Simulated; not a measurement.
# Ce2Ir6Si4, PBE: a self-consistent calculation at fixed positions

Program: an electronic-structure code (development build), plane waves with its own PAW datasets. The cell is strained, with displaced atoms. It was generated, and needn't be a real material.

## Input

Lengths are in Å, energies in eV and positions fractional. Keys for the starting density, mixing and convergence are left out.

```yaml
crystal:
  lattice:
    - [0.006838, 0.055696, 5.508186]
    - [3.523515, -4.753244, 2.710071]
    - [3.582748, 4.801989, -2.701302]
  atoms:
    - { symbol: Ce, position: [0.934801, 0.769578, 0.237277] }
    - { symbol: Ce, position: [0.003535, 0.251372, 0.729198] }
    - { symbol: Ir, position: [0.029124, 0.267921, 0.303504] }
    - { symbol: Ir, position: [0.514253, 0.220887, 0.208884] }
    - { symbol: Ir, position: [0.059352, 0.720332, 0.738045] }
    - { symbol: Ir, position: [0.502114, 0.731107, 0.787541] }
    - { symbol: Ir, position: [0.432882, 0.043145, 0.497811] }
    - { symbol: Ir, position: [0.458997, 0.519421, 0.998294] }
    - { symbol: Si, position: [0.262646, 0.923421, 0.0745] }
    - { symbol: Si, position: [0.631352, 0.570528, 0.37371] }
    - { symbol: Si, position: [0.715227, 0.059567, 0.883784] }
    - { symbol: Si, position: [0.361439, 0.438337, 0.562196] }
kpoints:
  mp_grid: { grid: [4, 3, 3], shift: [0.5, 0.5, 0.5] }
magnetization:
  spin_polarized: false
scf:
  occupations: { method: fermi_dirac }
  lower_state_search: "off"
hamiltonian:
  pseudopotentials: { kind: paw }
  xc: pbe
basis:
  ecutwfc: 420
```

## Result

- Free energy: -87309.9003 eV per cell, -7275.8250 eV per atom (its zero depends on the PAW datasets)
- Energy extrapolated to zero smearing: -87309.6876 eV per cell
- Valence electrons: 142
- k-points at the start of the run: 18
- Spin: not polarised

Electrons near each atom are the smooth valence density's integral over a sphere (radii in Å: Ce 1.40, Ir 1.40, Si 1.40). The spheres may overlap, only waves up to 11 Å⁻¹ are summed, and the values aren't ionic charges.

| Atom | Electrons |
|---|---|
| Ce 1 | 9.43 |
| Ce 2 | 9.44 |
| Ir 3 | 16.68 |
| Ir 4 | 16.37 |
| Ir 5 | 16.82 |
| Ir 6 | 16.71 |
| Ir 7 | 16.54 |
| Ir 8 | 16.68 |
| Si 9 | 4.81 |
| Si 10 | 4.27 |
| Si 11 | 3.96 |
| Si 12 | 5.23 |

Long-wave Fourier components of the smooth valence density, as its integral over the cell times exp(-iG·r), in electrons:

| h k l | d, Å | Re | Im |
|---|---|---|---|
| 0 0 1 | 5.751 | 0.81 | 0.44 |
| 0 1 0 | 5.676 | -2.85 | -1.79 |
| 1 0 0 | 4.820 | -15.4 | -12.3 |
| 0 1 -1 | 4.804 | 16.0 | 15.9 |
| 1 1 -1 | 4.737 | 16.8 | -2.39 |
| 1 1 0 | 4.358 | -0.95 | 0.02 |
| 1 0 -1 | 4.348 | -16.8 | 3.03 |
| 0 1 1 | 3.553 | -47.9 | 4.40 |
| 1 0 1 | 3.268 | -4.58 | 3.67 |
| 1 -1 0 | 3.236 | -0.99 | -0.13 |
| 1 1 -2 | 3.212 | -14.8 | -0.74 |
| 1 2 -1 | 3.189 | 6.70 | 0.15 |
| 0 1 -2 | 2.935 | 3.37 | -1.88 |
| 0 2 -1 | 2.905 | -4.87 | 1.55 |

This state isn't known to be the ground state.
